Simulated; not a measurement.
# O7As2Mg2, PBE: a self-consistent calculation at fixed positions

Program: an electronic-structure code (development build), plane waves with its own PAW datasets. The cell is strained, with displaced atoms. It was generated, and needn't be a real material.

## Input

Lengths are in Å, energies in eV and positions fractional. Keys for the starting density, mixing and convergence are left out.

```yaml
crystal:
  lattice:
    - [3.349635, 4.30839, -0.00504]
    - [3.360248, -4.316604, 0.006781]
    - [1.162724, 0.004998, -4.721614]
  atoms:
    - { symbol: O, position: [0.372324, 0.063406, 0.282194] }
    - { symbol: O, position: [0.943378, 0.607529, 0.696485] }
    - { symbol: O, position: [0.587457, 0.917149, 0.699616] }
    - { symbol: O, position: [0.081236, 0.386672, 0.310078] }
    - { symbol: As, position: [0.206819, 0.218476, 0.087078] }
    - { symbol: As, position: [0.778752, 0.784, 0.87722] }
    - { symbol: O, position: [0.418061, 0.396699, 0.787764] }
    - { symbol: O, position: [0.589645, 0.585549, 0.237227] }
    - { symbol: O, position: [0.003753, 0.012552, 0.013033] }
    - { symbol: Mg, position: [0.326737, 0.70144, 0.49535] }
    - { symbol: Mg, position: [0.702308, 0.315088, 0.506445] }
kpoints:
  mp_grid: { grid: [4, 4, 4], shift: [0.0, 0.5, 0.5] }
magnetization:
  spin_polarized: false
scf:
  occupations: { method: fermi_dirac }
  lower_state_search: "off"
hamiltonian:
  pseudopotentials: { kind: paw }
  xc: pbe
basis:
  ecutwfc: 420
```

## Result

- Free energy: -17532.6668 eV per cell, -1593.8788 eV per atom (its zero depends on the PAW datasets)
- Energy extrapolated to zero smearing: -17532.6668 eV per cell
- Valence electrons: 92
- k-points at the start of the run: 32
- Spin: not polarised

Electrons near each atom are the smooth valence density's integral over a sphere (radii in Å: O 0.95, As 1.40, Mg 1.40). The spheres may overlap, only waves up to 11 Å⁻¹ are summed, and the values aren't ionic charges.

| Atom | Electrons |
|---|---|
| O 1 | 5.82 |
| O 2 | 5.75 |
| O 3 | 5.80 |
| O 4 | 5.80 |
| As 5 | 17.59 |
| As 6 | 15.76 |
| O 7 | 5.80 |
| O 8 | 5.66 |
| O 9 | 6.14 |
| Mg 10 | 9.43 |
| Mg 11 | 9.27 |

Long-wave Fourier components of the smooth valence density, as the integral over the cell of the density times exp(-iG·r), in electrons:

| h k l | d, Å | Re | Im |
|---|---|---|---|
| 0 1 0 | 5.207 | -3.21 | -0.26 |
| 1 0 0 | 5.191 | -3.55 | -1.03 |
| 0 0 1 | 4.722 | 2.94 | 1.37 |
| 1 -1 0 | 4.312 | 18.4 | 1.21 |
| 1 0 1 | 3.884 | -6.40 | -2.98 |
| 0 1 1 | 3.882 | -4.58 | -3.12 |
| 1 1 0 | 3.258 | -13.8 | -4.39 |
| 0 1 -1 | 3.209 | 28.2 | -2.55 |
| 1 0 -1 | 3.201 | 28.4 | -1.08 |
| 1 -1 1 | 3.189 | 35.6 | -0.18 |
| 1 -1 -1 | 3.180 | 34.1 | -0.15 |
| 1 1 1 | 3.043 | -34.9 | -1.13 |
| 1 -2 0 | 2.633 | 11.0 | 2.03 |
| 2 -1 0 | 2.627 | 11.3 | -0.66 |

This state isn't known to be the ground state.
